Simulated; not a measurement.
# BaTiO3, a composed functional: a self-consistent calculation at fixed positions

Program: an electronic-structure code (development build), plane waves with its own PAW datasets. The cell matches entry 9014743 of the Crystallography Open Database, at 1.040 times its volume per atom.

## Input

Lengths are in Å, energies in eV and positions fractional. Keys for the starting density, mixing and convergence are left out.

```yaml
crystal:
  lattice:
    - [4.05670408, 0.0, 0.0]
    - [0.01139922, 4.05668381, 0.0]
    - [0.01139922, 0.01136882, 4.05667368]
  atoms:
    - { symbol: Ba, position: [0.0, 0.0, 0.0] }
    - { symbol: Ti, position: [0.4872, 0.4872, 0.4872], spin: 1.0 }
    - { symbol: O, position: [0.5109, 0.5109, 0.0193] }
    - { symbol: O, position: [0.0193, 0.5109, 0.5109] }
    - { symbol: O, position: [0.5109, 0.0193, 0.5109] }
kpoints:
  mp_grid: { grid: [3, 3, 3], shift: [0, 0, 0] }
magnetization:
  spin_polarized: true
scf:
  occupations: { method: cold, width: 0.0217 }
hamiltonian:
  pseudopotentials: { kind: paw }
  xc: { preset: r2scan0, exx: 0.306 }
basis:
  ecutwfc: 500
```

## Result

The hybrid ran on the mesh above. Its free energy and density were then corrected to a 5×5×5 mesh, by adding the change that an r2SCAN run showed between the two meshes.

- Free energy: -10180.8716 eV per cell, -2036.1743 eV per atom (its zero depends on the PAW datasets)
- Valence electrons: 40
- k-points at the start of the run: 6
- Spin: collinear, with every site's spin moment under 0.01 μB

Electrons near each atom are the smooth valence density's integral over a sphere (radii in Å: Ba 1.40, Ti 1.40, O 0.95). The spheres may overlap, only waves up to 11 Å⁻¹ are summed, and the values aren't ionic charges.

| Atom | Electrons |
|---|---|
| Ba 1 | 7.38 |
| Ti 2 | 11.55 |
| O 3 | 5.76 |
| O 4 | 5.76 |
| O 5 | 5.76 |

Long-wave Fourier components of the smooth valence density, as its integral over the cell times exp(-iG·r), in electrons:

| h k l | d, Å | Re | Im |
|---|---|---|---|
| 0 0 1 | 4.057 | -8.48 | -0.63 |
| 1 0 0 | 4.057 | -8.48 | -0.63 |
| 0 1 0 | 4.057 | -8.48 | -0.63 |
| 1 0 1 | 2.873 | 5.52 | 2.22 |
| 1 1 0 | 2.873 | 5.52 | 2.22 |
| 0 1 1 | 2.873 | 5.52 | 2.22 |
| 1 0 -1 | 2.865 | 5.47 | 0.00 |
| 1 -1 0 | 2.865 | 5.47 | 0.00 |
| 0 1 -1 | 2.865 | 5.47 | 0.00 |
| 1 1 1 | 2.349 | 7.18 | -4.29 |
| 1 -1 -1 | 2.340 | 7.33 | 1.44 |
| 1 1 -1 | 2.340 | 7.33 | -1.44 |
| 1 -1 1 | 2.340 | 7.33 | -1.44 |
| 0 0 2 | 2.028 | 14.9 | -0.86 |

This state isn't known to be the ground state. A hybrid can settle in a wrong state on a partly filled d or f shell, so these values are doubtful.
